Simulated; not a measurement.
# F6MgCr, a composed functional: a self-consistent calculation at fixed positions

Program: an electronic-structure code (development build), plane waves with its own PAW datasets. The cell is a known structure type with other elements put in, at an estimated volume. It was generated, and needn't be a real material.

## Input

Lengths are in Å, energies in eV and positions fractional. Keys for the starting density, mixing and convergence are left out.

```yaml
crystal:
  lattice:
    - [2.50309869, 4.33548771, 0.0]
    - [-2.50309869, 4.33548771, 0.0]
    - [0.0, -2.89032548, 4.51696792]
  atoms:
    - { symbol: F, position: [0.244, 0.624, 0.775] }
    - { symbol: F, position: [0.907, 0.244, 0.775] }
    - { symbol: F, position: [0.624, 0.907, 0.775] }
    - { symbol: F, position: [0.756, 0.376, 0.225] }
    - { symbol: F, position: [0.093, 0.756, 0.225] }
    - { symbol: F, position: [0.376, 0.093, 0.225] }
    - { symbol: Mg, position: [0.5, 0.5, 0.5] }
    - { symbol: Cr, position: [0.0, 0.0, 0.0] }
kpoints:
  mp_grid: { grid: [4, 4, 4], shift: [0.0, 0.0, 0.5] }
magnetization:
  spin_polarized: false
scf:
  occupations: { method: cold, width: 0.0135 }
  lower_state_search: "off"
hamiltonian:
  pseudopotentials: { kind: paw }
  xc:
    exchange: { pbe: { weight: 1.0, kappa: 0.608, mu: 0.2043 } }
    correlation: lda
basis:
  ecutwfc: 420
```

## Result

- Free energy: -10225.4759 eV per cell, -1278.1845 eV per atom (its zero depends on the PAW datasets)
- Energy extrapolated to zero smearing: -10225.4762 eV per cell
- Valence electrons: 66
- k-points at the start of the run: 12
- Spin: not polarised

Electrons near each atom are the smooth valence density's integral over a sphere (radii in Å: F 0.96, Mg 1.40, Cr 1.40). The spheres may overlap, only waves up to 11 Å⁻¹ are summed, and the values aren't ionic charges.

| Atom | Electrons |
|---|---|
| F 1 | 6.72 |
| F 2 | 6.72 |
| F 3 | 6.72 |
| F 4 | 6.72 |
| F 5 | 6.72 |
| F 6 | 6.72 |
| Mg 7 | 9.27 |
| Cr 8 | 14.78 |

Long-wave Fourier components of the smooth valence density, as its integral over the cell times exp(-iG·r), in electrons:

| h k l | d, Å | Re | Im |
|---|---|---|---|
| 0 0 1 | 4.517 | 8.96 | 0.00 |
| 1 0 0 | 4.129 | 4.82 | 0.00 |
| 0 1 0 | 4.129 | 4.82 | 0.00 |
| 1 1 -1 | 4.129 | 4.82 | 0.00 |
| 1 0 -1 | 3.652 | 20.9 | 0.00 |
| 1 1 0 | 3.652 | 20.9 | 0.00 |
| 0 1 -1 | 3.652 | 20.9 | 0.00 |
| 0 1 1 | 2.669 | 12.8 | 0.00 |
| 1 0 1 | 2.669 | 12.8 | 0.00 |
| 1 1 -2 | 2.669 | 12.8 | 0.00 |
| 1 -1 0 | 2.503 | 0.39 | 0.00 |
| 2 1 -1 | 2.503 | 0.39 | 0.00 |
| 1 2 -1 | 2.503 | 0.39 | 0.00 |
| 1 0 -2 | 2.298 | 0.56 | 0.00 |

This state isn't known to be the ground state.
